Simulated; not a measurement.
# Mo2Ag4O8, a composed functional: a self-consistent calculation at fixed positions

Program: an electronic-structure code (development build), plane waves with its own PAW datasets. The cell is disordered. It was generated, and needn't be a real material.

## Input

Lengths are in Å, energies in eV and positions fractional. Keys for the starting density, mixing and convergence are left out.

```yaml
crystal:
  lattice:
    - [5.571364, -0.427893, 0.345931]
    - [-0.436085, 6.265452, 0.995073]
    - [-0.184411, -0.556421, 5.662202]
  atoms:
    - { symbol: Mo, position: [0.925665, 0.467264, 0.88162] }
    - { symbol: Mo, position: [0.35719, 0.309511, 0.094857] }
    - { symbol: Ag, position: [0.264151, 0.659456, 0.496417] }
    - { symbol: Ag, position: [0.627043, 0.920319, 0.737718] }
    - { symbol: Ag, position: [0.062986, 0.914946, 0.97656] }
    - { symbol: Ag, position: [0.289487, 0.207347, 0.598467] }
    - { symbol: O, position: [0.37046, 0.691103, 0.011299] }
    - { symbol: O, position: [0.90019, 0.680184, 0.309576] }
    - { symbol: O, position: [0.702908, 0.988949, 0.323049] }
    - { symbol: O, position: [0.752763, 0.314943, 0.253162] }
    - { symbol: O, position: [0.403723, 0.93044, 0.203707] }
    - { symbol: O, position: [0.531499, 0.507419, 0.744262] }
    - { symbol: O, position: [0.74665, 0.270116, 0.569496] }
    - { symbol: O, position: [0.627626, 0.510082, 0.433208] }
kpoints:
  mp_grid: { grid: [3, 3, 3], shift: [0.5, 0.5, 0.5] }
magnetization:
  spin_polarized: false
scf:
  occupations: { method: methfessel_paxton, width: 0.04 }
  lower_state_search: "off"
hamiltonian:
  pseudopotentials: { kind: paw }
  xc: { exchange: r2scan, correlation: pbe }
basis:
  ecutwfc: 500
```

## Result

- Free energy: -44860.1756 eV per cell, -3204.2983 eV per atom (its zero depends on the PAW datasets)
- Energy extrapolated to zero smearing: -44860.1748 eV per cell
- Valence electrons: 152
- k-points at the start of the run: 14
- Spin: not polarised

Electrons near each atom are the smooth valence density's integral over a sphere (radii in Å: Mo 1.40, Ag 1.40, O 0.95). The spheres may overlap, only waves up to 11 Å⁻¹ are summed, and the values aren't ionic charges.

| Atom | Electrons |
|---|---|
| Mo 1 | 12.00 |
| Mo 2 | 12.06 |
| Ag 3 | 17.93 |
| Ag 4 | 17.88 |
| Ag 5 | 17.96 |
| Ag 6 | 17.95 |
| O 7 | 5.41 |
| O 8 | 5.35 |
| O 9 | 5.28 |
| O 10 | 5.37 |
| O 11 | 5.39 |
| O 12 | 5.49 |
| O 13 | 5.40 |
| O 14 | 5.35 |

Long-wave Fourier components of the smooth valence density, as the integral over the cell of the density times exp(-iG·r), in electrons:

| h k l | d, Å | Re | Im |
|---|---|---|---|
| 0 1 0 | 6.287 | 1.30 | 4.37 |
| 0 0 1 | 5.676 | -4.76 | 14.2 |
| 1 0 0 | 5.542 | -13.3 | -13.6 |
| 1 -1 0 | 4.471 | -2.23 | -4.26 |
| 0 1 1 | 4.361 | 11.2 | 10.0 |
| 0 1 -1 | 4.079 | 8.87 | -0.08 |
| 1 0 1 | 4.059 | 16.6 | -1.86 |
| 1 1 0 | 3.902 | 0.12 | 8.57 |
| 1 0 -1 | 3.878 | 18.9 | 4.61 |
| 1 -1 -1 | 3.531 | 18.5 | -16.3 |
| 1 -1 1 | 3.494 | -1.97 | -6.54 |
| 1 1 1 | 3.332 | 7.52 | -17.2 |
| 0 2 0 | 3.144 | 0.50 | 13.4 |
| 1 1 -1 | 3.110 | 0.29 | 7.94 |

This state isn't known to be the ground state.
